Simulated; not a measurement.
# Sr2F2Fe2P2, PBE +U with spin-orbit coupling: a self-consistent calculation at fixed positions

Program: an electronic-structure code (development build), plane waves with its own PAW datasets. The cell is a known structure type with other elements put in, at an estimated volume. It was generated, and needn't be a real material.

## Input

Lengths are in Å, energies in eV and positions fractional. Keys for the starting density, mixing and convergence are left out.

```yaml
crystal:
  lattice:
    - [3.937741, 0.0, 0.0]
    - [0.0, 3.937741, 0.0]
    - [0.0, 0.0, 8.801722]
  atoms:
    - { symbol: Sr, position: [0.25, 0.25, 0.3424] }
    - { symbol: Sr, position: [0.75, 0.75, 0.6576] }
    - { symbol: F, position: [0.25, 0.75, 0.5] }
    - { symbol: F, position: [0.75, 0.25, 0.5] }
    - { symbol: Fe, position: [0.25, 0.75, 0.0], spin: 4, spin_axis: [0.55975, -0.172, -0.81061] }
    - { symbol: Fe, position: [0.75, 0.25, 0.0], spin: 4, spin_axis: [0.55975, -0.172, -0.81061] }
    - { symbol: P, position: [0.75, 0.75, 0.1642] }
    - { symbol: P, position: [0.25, 0.25, 0.8358] }
kpoints:
  mp_grid: { grid: [5, 5, 2], shift: [0.5, 0.5, 0.0] }
magnetization:
  noncollinear: true
  spin_orbit: true
scf:
  occupations: { method: gaussian, width: 0.0206 }
hamiltonian:
  pseudopotentials: { kind: paw_fr }
  xc: pbe
  hubbard:
    projectors: all-electron-ortho-atomic
    sites: [{ species: Fe, l: d, u_eff: 2.74 }]
total_charge: -2
basis:
  ecutwfc: 420
```

## Result

- Free energy: -19163.2864 eV per cell, -2395.4108 eV per atom (its zero depends on the PAW datasets)
- Energy extrapolated to zero smearing: -19163.2864 eV per cell
- Valence electrons: 78
- k-points at the start of the run: 26
- Spin: spinor wavefunctions
- Total spin moment of the cell: about (0.0, 0.0, -6.0) μB

Electrons near each atom are the smooth valence density's integral over a sphere (radii in Å: Sr 1.40, F 0.96, Fe 1.40, P 1.39). The spheres may overlap, only waves up to 11 Å⁻¹ are summed, and the values aren't ionic charges. The spin moments are the program's own, under a smooth weight round each atom that overlaps its neighbours', so an atom can show some of a neighbour's spin and they needn't add up to the total.

| Atom | Electrons | Spin moment (x, y, z), μB |
|---|---|---|
| Sr 1 | 8.24 | 0.00, 0.00, -0.01 |
| Sr 2 | 8.24 | 0.00, 0.00, -0.01 |
| F 3 | 6.79 | 0.00, 0.00, -0.01 |
| F 4 | 6.79 | 0.00, 0.00, -0.01 |
| Fe 5 | 15.75 | -0.01, 0.00, -2.70 |
| Fe 6 | 15.75 | -0.01, 0.00, -2.70 |
| P 7 | 4.87 | 0.00, 0.00, -0.11 |
| P 8 | 4.87 | 0.00, 0.00, -0.11 |

Eigenvalues of the Hubbard occupation matrices (spin and orbital together):

- Fe 5 3d: 0.17 0.23 0.26 0.56 0.80 0.97 0.97 0.98 0.98 0.98
- Fe 6 3d: 0.17 0.23 0.26 0.56 0.80 0.97 0.97 0.98 0.98 0.98

Long-wave Fourier components of the smooth valence density, as its integral over the cell times exp(-iG·r), in electrons:

| h k l | d, Å | Re | Im |
|---|---|---|---|
| 0 0 1 | 8.802 | 12.0 | 0.00 |
| 0 0 2 | 4.401 | 30.9 | 0.00 |
| 0 1 1 | 3.594 | -4.93 | 0.00 |
| 0 1 -1 | 3.594 | 4.93 | 0.00 |
| 1 0 1 | 3.594 | -4.93 | 0.00 |
| 1 0 -1 | 3.594 | 4.93 | 0.00 |
| 0 1 2 | 2.934 | 11.3 | 0.00 |
| 0 1 -2 | 2.934 | -11.3 | 0.00 |
| 1 0 2 | 2.934 | 11.3 | 0.00 |
| 1 0 -2 | 2.934 | -11.3 | 0.00 |
| 0 0 3 | 2.934 | 17.1 | 0.00 |
| 1 1 0 | 2.784 | 20.9 | 0.00 |
| 1 -1 0 | 2.784 | -20.9 | 0.00 |
| 1 1 1 | 2.655 | 14.0 | 0.00 |

This state isn't known to be the ground state.
